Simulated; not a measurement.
# Cl4Fe2W4, PBEsol: a self-consistent calculation at fixed positions

Program: an electronic-structure code (development build), plane waves with its own PAW datasets. The cell is a known structure type with other elements put in, then strained and with its atoms displaced. It was generated, and needn't be a real material.

## Input

Lengths are in Å, energies in eV and positions fractional. Keys for the starting density, mixing and convergence are left out.

```yaml
crystal:
  lattice:
    - [6.700097, -0.124639, 0.025194]
    - [-0.124639, 6.783755, -0.057258]
    - [0.014001, -0.031819, 3.819178]
  atoms:
    - { symbol: Cl, position: [0.406526, 0.907938, 0.974109] }
    - { symbol: Cl, position: [0.11584, 0.372303, 0.98611] }
    - { symbol: Cl, position: [0.598837, 0.128271, 0.986947] }
    - { symbol: Cl, position: [0.892373, 0.596853, 0.967854] }
    - { symbol: Fe, position: [0.988422, 0.98245, 0.022541] }
    - { symbol: Fe, position: [0.507429, 0.512289, 0.998994] }
    - { symbol: W, position: [0.185561, 0.684156, 0.508382] }
    - { symbol: W, position: [0.308894, 0.165603, 0.48355] }
    - { symbol: W, position: [0.832068, 0.297206, 0.482518] }
    - { symbol: W, position: [0.680325, 0.810902, 0.474327] }
kpoints:
  mp_grid: { grid: [3, 3, 5], shift: [0.0, 0.0, 0.5] }
magnetization:
  spin_polarized: false
scf:
  occupations: { method: fermi_dirac }
hamiltonian:
  pseudopotentials: { kind: paw }
  xc: pbesol
basis:
  ecutwfc: 420
```

## Result

- Free energy: -54143.3973 eV per cell, -5414.3397 eV per atom (its zero depends on the PAW datasets)
- Energy extrapolated to zero smearing: -54143.0625 eV per cell
- Valence electrons: 116
- k-points at the start of the run: 23
- Spin: not polarised

Electrons near each atom are the smooth valence density's integral over a sphere (radii in Å: Cl 1.28, Fe 1.40, W 1.40). The spheres may overlap, only waves up to 11 Å⁻¹ are summed, and the values aren't ionic charges.

| Atom | Electrons |
|---|---|
| Cl 1 | 6.65 |
| Cl 2 | 6.41 |
| Cl 3 | 6.64 |
| Cl 4 | 6.40 |
| Fe 5 | 15.28 |
| Fe 6 | 15.23 |
| W 7 | 11.98 |
| W 8 | 12.07 |
| W 9 | 12.04 |
| W 10 | 12.00 |

Long-wave Fourier components of the smooth valence density, as its integral over the cell times exp(-iG·r), in electrons:

| h k l | d, Å | Re | Im |
|---|---|---|---|
| 0 1 0 | 6.780 | 2.31 | 1.16 |
| 1 0 0 | 6.697 | 0.51 | 0.78 |
| 1 -1 0 | 4.855 | 8.68 | 1.00 |
| 1 1 0 | 4.679 | 7.96 | -1.81 |
| 0 0 1 | 3.819 | 6.51 | -2.39 |
| 0 2 0 | 3.390 | 4.30 | -2.31 |
| 0 1 -1 | 3.351 | -0.69 | 3.55 |
| 2 0 0 | 3.348 | 7.11 | 0.83 |
| 1 0 1 | 3.327 | 0.16 | 0.98 |
| 1 0 -1 | 3.307 | -3.07 | 3.21 |
| 0 1 1 | 3.304 | -2.47 | -1.94 |
| 1 -2 0 | 3.070 | 9.48 | -5.55 |
| 2 -1 0 | 3.047 | -12.4 | 1.95 |
| 1 -1 1 | 3.026 | 20.7 | -5.30 |

This state isn't known to be the ground state.
